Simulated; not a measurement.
# O3LaNb, r2SCAN +U: a self-consistent calculation at fixed positions

Program: an electronic-structure code (development build), plane waves with its own PAW datasets. The cell is a known structure type with other elements put in, then strained and with its atoms displaced. It was generated, and needn't be a real material.

## Input

Lengths are in Å, energies in eV and positions fractional. Keys for the starting density, mixing and convergence are left out.

```yaml
crystal:
  lattice:
    - [3.817582, 0.02715, 0.03551]
    - [0.02715, 3.889058, -0.064904]
    - [0.03551, -0.064904, 3.795111]
  atoms:
    - { symbol: O, position: [0.480331, 0.495826, 0.957832], spin: 0.0 }
    - { symbol: O, position: [0.022562, 0.488069, 0.480563], spin: 0.0 }
    - { symbol: O, position: [0.490365, 0.988371, 0.537391], spin: 0.0 }
    - { symbol: La, position: [0.023111, 0.920699, 0.00771], spin: 0.0 }
    - { symbol: Nb, position: [0.522631, 0.519376, 0.48686], spin: 1.0 }
kpoints:
  mp_grid: { grid: [5, 5, 5], shift: [0.5, 0.0, 0.5] }
magnetization:
  spin_polarized: true
  magnetic_field: -25.15
scf:
  occupations: { method: cold, width: 0.0325 }
hamiltonian:
  pseudopotentials: { kind: paw }
  xc: r2scan
  hubbard:
    projectors: all-electron-ortho-atomic
    sites: [{ species: Nb, l: d, u_eff: 3.61 }]
basis:
  ecutwfc: 500
```

## Result

- Free energy: -12534.5305 eV per cell, -2506.9061 eV per atom (its zero depends on the PAW datasets)
- Energy extrapolated to zero smearing: -12534.5305 eV per cell
- Valence electrons: 42
- k-points at the start of the run: 63
- Spin: collinear
- Total spin moment of the cell: about -1.4 μB

Electrons near each atom are the smooth valence density's integral over a sphere (radii in Å: O 0.95, La 1.40, Nb 1.40). The spheres may overlap, only waves up to 11 Å⁻¹ are summed, and the values aren't ionic charges. The spin moments are the program's own, from other spheres that don't overlap.

| Atom | Electrons | Spin moment, μB |
|---|---|---|
| O 1 | 6.01 | 0.00 |
| O 2 | 5.97 | 0.00 |
| O 3 | 5.95 | -0.02 |
| La 4 | 8.40 | -0.14 |
| Nb 5 | 13.20 | -0.40 |

Eigenvalues of the Hubbard occupation matrices (spin up; spin down):

- Nb 5 4d: 0.18 0.21 0.27 0.30 0.31; 0.32 0.32 0.43 0.56 0.68

Long-wave Fourier components of the smooth valence density, as its integral over the cell times exp(-iG·r), in electrons:

| h k l | d, Å | Re | Im |
|---|---|---|---|
| 0 1 0 | 3.887 | -8.52 | 3.75 |
| 1 0 0 | 3.817 | -7.86 | -1.28 |
| 0 0 1 | 3.793 | -7.81 | 0.90 |
| 0 1 -1 | 2.762 | 5.05 | 0.06 |
| 1 1 0 | 2.743 | 4.90 | -0.06 |
| 1 0 1 | 2.716 | 5.40 | -3.29 |
| 1 -1 0 | 2.704 | 4.59 | -0.76 |
| 0 1 1 | 2.670 | 4.88 | 1.49 |
| 1 0 -1 | 2.665 | 4.78 | 1.28 |
| 1 -1 1 | 2.241 | 7.34 | -1.59 |
| 1 1 -1 | 2.234 | 7.94 | 2.60 |
| 1 1 1 | 2.212 | 7.68 | 2.71 |
| 1 -1 -1 | 2.164 | 7.17 | -1.56 |
| 0 2 0 | 1.944 | 13.0 | 1.21 |

This state isn't known to be the ground state.
